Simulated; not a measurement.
# Os4Y2, r2SCAN: a self-consistent calculation at fixed positions

Program: an electronic-structure code (development build), plane waves with its own PAW datasets. The cell is a known structure type with other elements put in, at an estimated volume. It was generated, and needn't be a real material.

## Input

Lengths are in Å, energies in eV and positions fractional. Keys for the starting density, mixing and convergence are left out.

```yaml
crystal:
  lattice:
    - [0.0, 3.70822, 3.70822]
    - [3.70822, 0.0, 3.70822]
    - [3.70822, 3.70822, 0.0]
  atoms:
    - { symbol: Os, position: [0.625, 0.625, 0.625] }
    - { symbol: Os, position: [0.125, 0.625, 0.625] }
    - { symbol: Os, position: [0.625, 0.625, 0.125] }
    - { symbol: Os, position: [0.625, 0.125, 0.625] }
    - { symbol: "Y", position: [0.0, 0.0, 0.0] }
    - { symbol: "Y", position: [0.25, 0.25, 0.25] }
kpoints:
  mp_grid: { grid: [4, 4, 4], shift: [0.0, 0.0, 0.0] }
magnetization:
  spin_polarized: false
scf:
  occupations: { method: fermi_dirac, width: 0.0328 }
  lower_state_search: "off"
hamiltonian:
  pseudopotentials: { kind: paw }
  xc: r2scan
basis:
  ecutwfc: 500
```

## Result

- Free energy: -53311.4712 eV per cell, -8885.2452 eV per atom (its zero depends on the PAW datasets)
- Energy extrapolated to zero smearing: -53311.4576 eV per cell
- Valence electrons: 86
- k-points at the start of the run: 8
- Spin: not polarised

Electrons near each atom are the smooth valence density's integral over a sphere (radii in Å: Os 1.40, Y 1.40). The spheres may overlap, only waves up to 11 Å⁻¹ are summed, and the values aren't ionic charges.

| Atom | Electrons |
|---|---|
| Os 1 | 15.18 |
| Os 2 | 15.18 |
| Os 3 | 15.18 |
| Os 4 | 15.18 |
| Y 5 | 9.10 |
| Y 6 | 9.10 |

Long-wave Fourier components of the smooth valence density, as the integral over the cell of the density times exp(-iG·r), in electrons:

| h k l | d, Å | Re | Im |
|---|---|---|---|
| 0 1 0 | 4.282 | -9.58 | 9.58 |
| 1 0 0 | 4.282 | -9.58 | 9.58 |
| 1 1 1 | 4.282 | -9.58 | -9.58 |
| 0 0 1 | 4.282 | -9.58 | 9.58 |
| 1 1 2 | 2.622 | 8.72 | 0.00 |
| 1 2 1 | 2.622 | 8.72 | 0.00 |
| 1 -1 0 | 2.622 | 8.72 | 0.00 |
| 2 1 1 | 2.622 | 8.72 | 0.00 |
| 0 1 -1 | 2.622 | 8.72 | 0.00 |
| 1 0 -1 | 2.622 | 8.72 | 0.00 |
| 0 1 2 | 2.236 | 12.2 | 12.2 |
| 0 2 1 | 2.236 | 12.2 | 12.2 |
| 1 0 2 | 2.236 | 12.2 | 12.2 |
| 1 -1 1 | 2.236 | 12.2 | -12.2 |

This state isn't known to be the ground state.
